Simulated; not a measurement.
# CdZnC2O6, r2SCAN: a self-consistent calculation at fixed positions

Program: an electronic-structure code (development build), plane waves with its own PAW datasets. The cell is a known structure type with other elements put in, at an estimated volume. It was generated, and needn't be a real material.

## Input

Lengths are in Å, energies in eV and positions fractional. Keys for the starting density, mixing and convergence are left out.

```yaml
crystal:
  lattice:
    - [2.41356, 4.180405, 0.0]
    - [-2.41356, 4.180405, 0.0]
    - [0.0, -2.786937, 5.268372]
  atoms:
    - { symbol: Cd, position: [0.0, 0.0, 0.0] }
    - { symbol: Zn, position: [0.5, 0.5, 0.5] }
    - { symbol: C, position: [0.2435, 0.2435, 0.7305] }
    - { symbol: C, position: [0.7565, 0.7565, 0.2695] }
    - { symbol: O, position: [0.7618, 0.7662, 0.8367] }
    - { symbol: O, position: [0.3087, 0.7618, 0.8367] }
    - { symbol: O, position: [0.7662, 0.3087, 0.8367] }
    - { symbol: O, position: [0.2382, 0.2338, 0.1633] }
    - { symbol: O, position: [0.6913, 0.2382, 0.1633] }
    - { symbol: O, position: [0.2338, 0.6913, 0.1633] }
kpoints:
  mp_grid: { grid: [5, 5, 4], shift: [0.5, 0.5, 0.0] }
magnetization:
  spin_polarized: false
scf:
  occupations: { method: fermi_dirac, width: 0.0828 }
  lower_state_search: "off"
hamiltonian:
  pseudopotentials: { kind: paw }
  xc: r2scan
basis:
  ecutwfc: 500
```

## Result

- Free energy: -15468.4995 eV per cell, -1546.8500 eV per atom (its zero depends on the PAW datasets)
- Energy extrapolated to zero smearing: -15468.4485 eV per cell
- Valence electrons: 76
- k-points at the start of the run: 51
- Spin: not polarised

Electrons near each atom are the smooth valence density's integral over a sphere (radii in Å: Cd 1.40, Zn 1.40, C 1.06, O 0.95). The spheres may overlap, only waves up to 11 Å⁻¹ are summed, and the values aren't ionic charges.

| Atom | Electrons |
|---|---|
| Cd 1 | 22.46 |
| Zn 2 | 11.08 |
| C 3 | 2.74 |
| C 4 | 2.74 |
| O 5 | 5.66 |
| O 6 | 5.66 |
| O 7 | 5.66 |
| O 8 | 5.66 |
| O 9 | 5.66 |
| O 10 | 5.66 |

Long-wave Fourier components of the smooth valence density, as its integral over the cell times exp(-iG·r), in electrons:

| h k l | d, Å | Re | Im |
|---|---|---|---|
| 0 0 1 | 5.268 | 23.0 | 0.00 |
| 0 1 0 | 4.041 | 4.33 | 0.00 |
| 1 0 0 | 4.041 | 4.33 | 0.00 |
| 1 1 -1 | 4.041 | 4.33 | 0.00 |
| 0 1 -1 | 3.695 | 27.1 | 0.00 |
| 1 0 -1 | 3.695 | 27.1 | 0.00 |
| 1 1 0 | 3.695 | 27.1 | 0.00 |
| 0 1 1 | 2.872 | 16.0 | 0.00 |
| 1 0 1 | 2.872 | 16.0 | 0.00 |
| 1 1 -2 | 2.872 | 16.0 | 0.00 |
| 0 0 2 | 2.634 | 5.35 | 0.00 |
| 0 1 -2 | 2.521 | 12.5 | 0.00 |
| 1 0 -2 | 2.521 | 12.5 | 0.00 |
| 1 1 1 | 2.521 | 12.5 | 0.00 |

This state isn't known to be the ground state.
